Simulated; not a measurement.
# In2Br2, PBE: a self-consistent calculation at fixed positions

Program: an electronic-structure code (development build), plane waves with its own PAW datasets. The cell is a known structure type with other elements put in, at an estimated volume. It was generated, and needn't be a real material.

## Input

Lengths are in Å, energies in eV and positions fractional. Keys for the starting density, mixing and convergence are left out.

```yaml
crystal:
  lattice:
    - [4.50512, 0.0, 0.0]
    - [2.25256, -6.044503, 0.0]
    - [0.0, 0.0, -4.643215]
  atoms:
    - { symbol: In, position: [0.3986, 0.2028, 0.75] }
    - { symbol: In, position: [0.6014, 0.7972, 0.25] }
    - { symbol: Br, position: [0.1443, 0.7114, 0.75] }
    - { symbol: Br, position: [0.8557, 0.2886, 0.25] }
kpoints:
  mp_grid: { grid: [4, 3, 4], shift: [0.0, 0.5, 0.0] }
magnetization:
  spin_polarized: false
scf:
  occupations: { method: methfessel_paxton, width: 0.221 }
  lower_state_search: "off"
hamiltonian:
  pseudopotentials: { kind: paw }
  xc: pbe
basis:
  ecutwfc: 420
```

## Result

- Free energy: -16764.7567 eV per cell, -4191.1892 eV per atom (its zero depends on the PAW datasets)
- Energy extrapolated to zero smearing: -16764.7567 eV per cell
- Valence electrons: 40
- k-points at the start of the run: 21
- Spin: not polarised

Electrons near each atom are the smooth valence density's integral over a sphere (radii in Å: In 1.40, Br 1.40). The spheres may overlap, only waves up to 11 Å⁻¹ are summed, and the values aren't ionic charges.

| Atom | Electrons |
|---|---|
| In 1 | 11.25 |
| In 2 | 11.25 |
| Br 3 | 6.03 |
| Br 4 | 6.03 |

Long-wave Fourier components of the smooth valence density, as its integral over the cell times exp(-iG·r), in electrons:

| h k l | d, Å | Re | Im |
|---|---|---|---|
| 0 1 0 | 6.045 | 3.75 | 0.00 |
| 1 0 0 | 4.221 | -9.73 | 0.00 |
| 1 1 0 | 4.221 | -9.73 | 0.00 |
| 0 1 1 | 3.682 | 9.13 | 0.00 |
| 0 1 -1 | 3.682 | -9.13 | 0.00 |
| 1 0 1 | 3.123 | 14.1 | 0.00 |
| 1 0 -1 | 3.123 | -14.1 | 0.00 |
| 1 1 1 | 3.123 | -14.1 | 0.00 |
| 1 1 -1 | 3.123 | 14.1 | 0.00 |
| 0 2 0 | 3.022 | -17.6 | 0.00 |
| 1 2 0 | 3.003 | -0.29 | 0.00 |
| 1 -1 0 | 3.003 | -0.29 | 0.00 |
| 0 2 1 | 2.533 | 9.03 | 0.00 |
| 0 2 -1 | 2.533 | -9.03 | 0.00 |

This state isn't known to be the ground state.
